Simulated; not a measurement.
# MoCl6K2, PBE: a self-consistent calculation at fixed positions

Program: an electronic-structure code (development build), plane waves with its own PAW datasets. The cell matches entry 1535942 of the Crystallography Open Database, at 0.985 times its volume per atom.

## Input

Lengths are in Å, energies in eV and positions fractional. Keys for the starting density, mixing and convergence are left out.

```yaml
crystal:
  lattice:
    - [0.0, 4.900995, 4.900995]
    - [4.900995, 0.0, 4.900995]
    - [4.900995, 4.900995, 0.0]
  atoms:
    - { symbol: Mo, position: [0.0, 0.0, 0.0] }
    - { symbol: Cl, position: [0.765, 0.235, 0.235] }
    - { symbol: Cl, position: [0.235, 0.765, 0.235] }
    - { symbol: Cl, position: [0.235, 0.765, 0.765] }
    - { symbol: Cl, position: [0.765, 0.235, 0.765] }
    - { symbol: Cl, position: [0.235, 0.235, 0.765] }
    - { symbol: Cl, position: [0.765, 0.765, 0.235] }
    - { symbol: K, position: [0.25, 0.25, 0.25] }
    - { symbol: K, position: [0.75, 0.75, 0.75] }
kpoints:
  mp_grid: { grid: [3, 3, 3], shift: [0.0, 0.0, 0.0] }
magnetization:
  spin_polarized: false
scf:
  occupations: { method: fermi_dirac }
  lower_state_search: "off"
hamiltonian:
  pseudopotentials: { kind: paw }
  xc: pbe
basis:
  ecutwfc: 420
```

## Result

- Free energy: -14520.6541 eV per cell, -1613.4060 eV per atom (its zero depends on the PAW datasets)
- Energy extrapolated to zero smearing: -14520.5142 eV per cell
- Valence electrons: 74
- k-points at the start of the run: 4
- Spin: not polarised

Electrons near each atom are the smooth valence density's integral over a sphere (radii in Å: Mo 1.40, Cl 1.28, K 1.40). The spheres may overlap, only waves up to 11 Å⁻¹ are summed, and the values aren't ionic charges.

| Atom | Electrons |
|---|---|
| Mo 1 | 12.96 |
| Cl 2 | 6.29 |
| Cl 3 | 6.29 |
| Cl 4 | 6.29 |
| Cl 5 | 6.29 |
| Cl 6 | 6.29 |
| Cl 7 | 6.29 |
| K 8 | 7.79 |
| K 9 | 7.79 |

Long-wave Fourier components of the smooth valence density, as its integral over the cell times exp(-iG·r), in electrons:

| h k l | d, Å | Re | Im |
|---|---|---|---|
| 0 0 1 | 5.659 | 14.7 | 0.00 |
| 0 1 0 | 5.659 | 14.7 | 0.00 |
| 1 0 0 | 5.659 | 14.7 | 0.00 |
| 1 1 1 | 5.659 | 14.7 | 0.00 |
| 0 1 1 | 4.901 | 8.15 | 0.00 |
| 1 0 1 | 4.901 | 8.15 | 0.00 |
| 1 1 0 | 4.901 | 8.15 | 0.00 |
| 1 2 1 | 3.466 | 11.8 | 0.00 |
| 2 1 1 | 3.466 | 11.8 | 0.00 |
| 0 1 -1 | 3.466 | 11.8 | 0.00 |
| 1 0 -1 | 3.466 | 11.8 | 0.00 |
| 1 1 2 | 3.466 | 11.8 | 0.00 |
| 1 -1 0 | 3.466 | 11.8 | 0.00 |
| 0 1 2 | 2.955 | 6.86 | 0.00 |

This state isn't known to be the ground state.
